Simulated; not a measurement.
# Te8Pt2Li2, BLYP: a self-consistent calculation at fixed positions

Program: an electronic-structure code (development build), plane waves with its own PAW datasets. The cell is a known structure type with other elements put in, then strained and with its atoms displaced. It was generated, and needn't be a real material.

## Input

Lengths are in Å, energies in eV and positions fractional. Keys for the starting density, mixing and convergence are left out.

```yaml
crystal:
  lattice:
    - [10.486817, -0.038091, 5.657036]
    - [-0.009513, 4.00033, -0.009376]
    - [-3.372681, -0.004948, 5.585953]
  atoms:
    - { symbol: Te, position: [0.116389, 0.966849, 0.298951] }
    - { symbol: Te, position: [0.382611, 0.534205, 0.175663] }
    - { symbol: Te, position: [0.87755, 0.024066, 0.685802] }
    - { symbol: Te, position: [0.619697, 0.506528, 0.800071] }
    - { symbol: Pt, position: [0.999398, 0.018007, 0.001057] }
    - { symbol: Pt, position: [0.501218, 0.509519, 0.49424] }
    - { symbol: Te, position: [0.147816, 0.328793, 0.820132] }
    - { symbol: Te, position: [0.367141, 0.860053, 0.656497] }
    - { symbol: Te, position: [0.854872, 0.643385, 0.165326] }
    - { symbol: Te, position: [0.634564, 0.185263, 0.348025] }
    - { symbol: Li, position: [0.996069, 0.51969, 0.486819] }
    - { symbol: Li, position: [0.498615, 0.009145, 0.982293] }
kpoints:
  mp_grid: { grid: [2, 5, 3], shift: [0.0, 0.0, 0.5] }
magnetization:
  spin_polarized: false
scf:
  occupations: { method: gaussian, width: 0.1545 }
  lower_state_search: "off"
hamiltonian:
  pseudopotentials: { kind: paw }
  xc: blyp
basis:
  ecutwfc: 420
```

## Result

- Free energy: -81482.8590 eV per cell, -6790.2383 eV per atom (its zero depends on the PAW datasets)
- Energy extrapolated to zero smearing: -81482.7839 eV per cell
- Valence electrons: 170
- k-points at the start of the run: 16
- Spin: not polarised

Electrons near each atom are the smooth valence density's integral over a sphere (radii in Å: Te 1.40, Pt 1.40, Li 1.40). The spheres may overlap, only waves up to 11 Å⁻¹ are summed, and the values aren't ionic charges.

| Atom | Electrons |
|---|---|
| Te 1 | 14.25 |
| Te 2 | 14.16 |
| Te 3 | 14.15 |
| Te 4 | 14.22 |
| Pt 5 | 17.42 |
| Pt 6 | 17.66 |
| Te 7 | 14.09 |
| Te 8 | 14.19 |
| Te 9 | 14.09 |
| Te 10 | 14.27 |
| Li 11 | 2.88 |
| Li 12 | 2.91 |

Long-wave Fourier components of the smooth valence density, as its integral over the cell times exp(-iG·r), in electrons:

| h k l | d, Å | Re | Im |
|---|---|---|---|
| 1 0 0 | 11.901 | -2.00 | 0.78 |
| 0 0 1 | 6.518 | -1.84 | 0.56 |
| 2 0 0 | 5.951 | 30.2 | 0.28 |
| 1 0 -1 | 5.837 | 28.1 | -0.64 |
| 1 0 1 | 5.603 | 30.6 | -2.99 |
| 2 0 -1 | 4.505 | -1.70 | 4.13 |
| 2 0 1 | 4.292 | -0.82 | 0.10 |
| 0 1 0 | 4.000 | -0.86 | 0.22 |
| 3 0 0 | 3.967 | -2.94 | -0.34 |
| 1 -1 0 | 3.799 | 35.5 | -0.32 |
| 1 1 0 | 3.784 | 41.8 | -6.16 |
| 3 0 -1 | 3.464 | 24.8 | -0.97 |
| 0 1 -1 | 3.412 | -4.25 | -3.02 |
| 0 1 1 | 3.406 | 7.61 | 2.92 |

This state isn't known to be the ground state.
